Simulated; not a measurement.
# Pd3Eu, r2SCAN: a self-consistent calculation at fixed positions

Program: an electronic-structure code (development build), plane waves with its own PAW datasets. The cell is a known structure type with other elements put in, at an estimated volume. It was generated, and needn't be a real material.

## Input

Lengths are in Å, energies in eV and positions fractional. Keys for the starting density, mixing and convergence are left out.

```yaml
crystal:
  lattice:
    - [4.218683, 0.0, 0.0]
    - [0.0, 4.218683, 0.0]
    - [0.0, 0.0, 4.218683]
  atoms:
    - { symbol: Pd, position: [0.0, 0.5, 0.5] }
    - { symbol: Pd, position: [0.5, 0.0, 0.5] }
    - { symbol: Pd, position: [0.5, 0.5, 0.0] }
    - { symbol: Eu, position: [0.0, 0.0, 0.0] }
kpoints:
  mp_grid: { grid: [4, 4, 4], shift: [0.0, 0.0, 0.0] }
magnetization:
  spin_polarized: false
scf:
  occupations: { method: fermi_dirac, width: 0.0761 }
  lower_state_search: standard
hamiltonian:
  pseudopotentials: { kind: paw }
  xc: r2scan
basis:
  ecutwfc: 500
```

## Result

- Free energy: -29733.0679 eV per cell, -7433.2670 eV per atom (its zero depends on the PAW datasets)
- Energy extrapolated to zero smearing: -29733.0499 eV per cell
- Valence electrons: 71
- k-points at the start of the run: 36 (the crystal's symmetry wasn't imposed)
- Spin: not polarised

Electrons near each atom are the smooth valence density's integral over a sphere (radii in Å: Pd 1.40, Eu 1.40). The spheres may overlap, only waves up to 11 Å⁻¹ are summed, and the values aren't ionic charges.

| Atom | Electrons |
|---|---|
| Pd 1 | 17.27 |
| Pd 2 | 17.27 |
| Pd 3 | 17.27 |
| Eu 4 | 14.78 |

Long-wave Fourier components of the smooth valence density, as its integral over the cell times exp(-iG·r), in electrons:

| h k l | d, Å | Re | Im |
|---|---|---|---|
| 0 0 1 | 4.219 | -2.14 | 0.00 |
| 0 1 0 | 4.219 | -2.14 | 0.00 |
| 1 0 0 | 4.219 | -2.14 | 0.00 |
| 0 1 1 | 2.983 | -2.14 | 0.00 |
| 0 1 -1 | 2.983 | -2.14 | 0.00 |
| 1 0 1 | 2.983 | -2.14 | 0.00 |
| 1 0 -1 | 2.983 | -2.14 | 0.00 |
| 1 1 0 | 2.983 | -2.14 | 0.00 |
| 1 -1 0 | 2.983 | -2.14 | 0.00 |
| 1 1 1 | 2.436 | 36.4 | 0.00 |
| 1 1 -1 | 2.436 | 36.4 | 0.00 |
| 1 -1 1 | 2.436 | 36.4 | 0.00 |
| 1 -1 -1 | 2.436 | 36.4 | 0.00 |
| 0 0 2 | 2.109 | 30.4 | 0.00 |

This state isn't known to be the ground state.
